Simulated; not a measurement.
# Ba2Ga4, r2SCAN0: a self-consistent calculation at fixed positions

Program: an electronic-structure code (development build), plane waves with its own PAW datasets. The cell is a known structure type with other elements put in, at an estimated volume. It was generated, and needn't be a real material.

## Input

Lengths are in Å, energies in eV and positions fractional. Keys for the starting density, mixing and convergence are left out.

```yaml
crystal:
  lattice:
    - [4.712176, 0.0, 0.0]
    - [0.0, 3.965729, 0.0]
    - [-1.719605, 0.0, 8.410795]
  atoms:
    - { symbol: Ba, position: [0.41978, 0.25, 0.2847] }
    - { symbol: Ba, position: [0.58022, 0.75, 0.7153] }
    - { symbol: Ga, position: [0.82881, 0.25, 0.02234] }
    - { symbol: Ga, position: [0.17119, 0.75, 0.97766] }
    - { symbol: Ga, position: [0.0391, 0.25, 0.6047] }
    - { symbol: Ga, position: [0.9609, 0.75, 0.3953] }
kpoints:
  mp_grid: { grid: [3, 3, 1], shift: [0, 0, 0] }
magnetization:
  spin_polarized: false
scf:
  occupations: { method: fermi_dirac }
hamiltonian:
  pseudopotentials: { kind: paw }
  xc: r2scan0
basis:
  ecutwfc: 500
```

## Result

The hybrid ran on the mesh above. Its free energy and density were then corrected to a 4×5×2 mesh, by adding the change that an r2SCAN run showed between the two meshes.

- Free energy: -27085.2828 eV per cell, -4514.2138 eV per atom (its zero depends on the PAW datasets)
- Valence electrons: 72
- k-points at the start of the run: 4
- Spin: not polarised

Electrons near each atom are the smooth valence density's integral over a sphere (radii in Å: Ba 1.40, Ga 1.40). The spheres may overlap, only waves up to 11 Å⁻¹ are summed, and the values aren't ionic charges.

| Atom | Electrons |
|---|---|
| Ba 1 | 7.47 |
| Ba 2 | 7.47 |
| Ga 3 | 11.88 |
| Ga 4 | 11.88 |
| Ga 5 | 12.01 |
| Ga 6 | 12.01 |

Long-wave Fourier components of the smooth valence density, as the integral over the cell of the density times exp(-iG·r), in electrons:

| h k l | d, Å | Re | Im |
|---|---|---|---|
| 0 0 1 | 8.411 | 1.17 | 0.00 |
| 1 0 0 | 4.617 | 21.1 | 0.00 |
| 1 0 -1 | 4.439 | -4.77 | 0.00 |
| 0 0 2 | 4.205 | 15.8 | 0.00 |
| 1 0 1 | 3.743 | -3.23 | 0.00 |
| 0 1 1 | 3.587 | 0.51 | 0.00 |
| 0 1 -1 | 3.587 | -0.51 | 0.00 |
| 1 0 -2 | 3.475 | 18.5 | 0.00 |
| 1 1 0 | 3.008 | 8.13 | 0.00 |
| 1 -1 0 | 3.008 | -8.13 | 0.00 |
| 1 1 -1 | 2.958 | 4.56 | 0.00 |
| 1 -1 -1 | 2.958 | -4.56 | 0.00 |
| 0 1 2 | 2.885 | -19.4 | 0.00 |
| 0 1 -2 | 2.885 | 19.4 | 0.00 |

This state isn't known to be the ground state.
